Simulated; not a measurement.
# ITmO4Bi2, a composed functional +U: a self-consistent calculation at fixed positions

Program: an electronic-structure code (development build), plane waves with its own PAW datasets. The cell is disordered. It was generated, and needn't be a real material.

## Input

Lengths are in Å, energies in eV and positions fractional. Keys for the starting density, mixing and convergence are left out.

```yaml
crystal:
  lattice:
    - [5.738613, -0.154479, -0.232612]
    - [0.511616, 5.293447, -1.153342]
    - [-0.395182, -0.334332, 4.967393]
  atoms:
    - { symbol: I, position: [0.534333, 0.912457, 0.316397] }
    - { symbol: Tm, position: [0.575224, 0.366904, 0.878206] }
    - { symbol: O, position: [0.915438, 0.994041, 0.725094] }
    - { symbol: O, position: [0.245567, 0.118209, 0.05101] }
    - { symbol: O, position: [0.020834, 0.689509, 0.462818] }
    - { symbol: O, position: [0.354862, 0.58005, 0.468455] }
    - { symbol: Bi, position: [0.942398, 0.234858, 0.383154] }
    - { symbol: Bi, position: [0.068246, 0.682534, 0.978067] }
kpoints:
  mp_grid: { grid: [3, 4, 4], shift: [0.0, 0.5, 0.0] }
magnetization:
  spin_polarized: false
scf:
  occupations: { method: gaussian, width: 0.0501 }
hamiltonian:
  pseudopotentials: { kind: paw }
  xc: { exchange: r2scan, correlation: pbesol }
  hubbard:
    projectors: all-electron-ortho-atomic
    sites:
      - { species: Tm, l: f, u_eff: 2.33 }
      - { species: O, l: p, u_eff: 4.46 }
basis:
  ecutwfc: 500
```

## Result

- Free energy: -47582.5552 eV per cell, -5947.8194 eV per atom (its zero depends on the PAW datasets)
- Energy extrapolated to zero smearing: -47582.5504 eV per cell
- Valence electrons: 94
- k-points at the start of the run: 24
- Spin: not polarised

Electrons near each atom are the smooth valence density's integral over a sphere (radii in Å: I 1.40, Tm 1.40, O 0.95, Bi 1.40). The spheres may overlap, only waves up to 11 Å⁻¹ are summed, and the values aren't ionic charges.

| Atom | Electrons |
|---|---|
| I 1 | 15.04 |
| Tm 2 | 20.68 |
| O 3 | 5.55 |
| O 4 | 5.55 |
| O 5 | 5.50 |
| O 6 | 5.48 |
| Bi 7 | 12.64 |
| Bi 8 | 12.59 |

Eigenvalues of the Hubbard occupation matrices (for one spin):

- Tm 2 4f: 0.36 0.99 1.00 1.00 1.00 1.00 1.00
- O 3 2p: 0.70 0.80 0.91
- O 4 2p: 0.71 0.85 0.89
- O 5 2p: 0.57 0.87 0.88
- O 6 2p: 0.58 0.88 0.93

Long-wave Fourier components of the smooth valence density, as its integral over the cell times exp(-iG·r), in electrons:

| h k l | d, Å | Re | Im |
|---|---|---|---|
| 1 0 0 | 5.700 | -2.51 | 3.42 |
| 0 1 0 | 5.213 | -2.22 | -4.07 |
| 0 0 1 | 4.766 | 4.92 | -3.53 |
| 0 1 -1 | 4.134 | -16.3 | 7.98 |
| 1 1 0 | 3.937 | 14.1 | 9.16 |
| 1 0 -1 | 3.851 | -1.46 | -1.21 |
| 1 -1 0 | 3.763 | -7.38 | -6.31 |
| 1 1 -1 | 3.561 | 22.5 | -12.2 |
| 1 0 1 | 3.488 | -12.1 | -3.40 |
| 1 -1 1 | 3.167 | 25.8 | -15.9 |
| 0 1 1 | 3.114 | -0.16 | -18.4 |
| 2 0 0 | 2.850 | 28.7 | -10.2 |
| 1 -1 -1 | 2.778 | -13.0 | -39.0 |
| 1 1 1 | 2.689 | -7.94 | 26.9 |

This state isn't known to be the ground state.
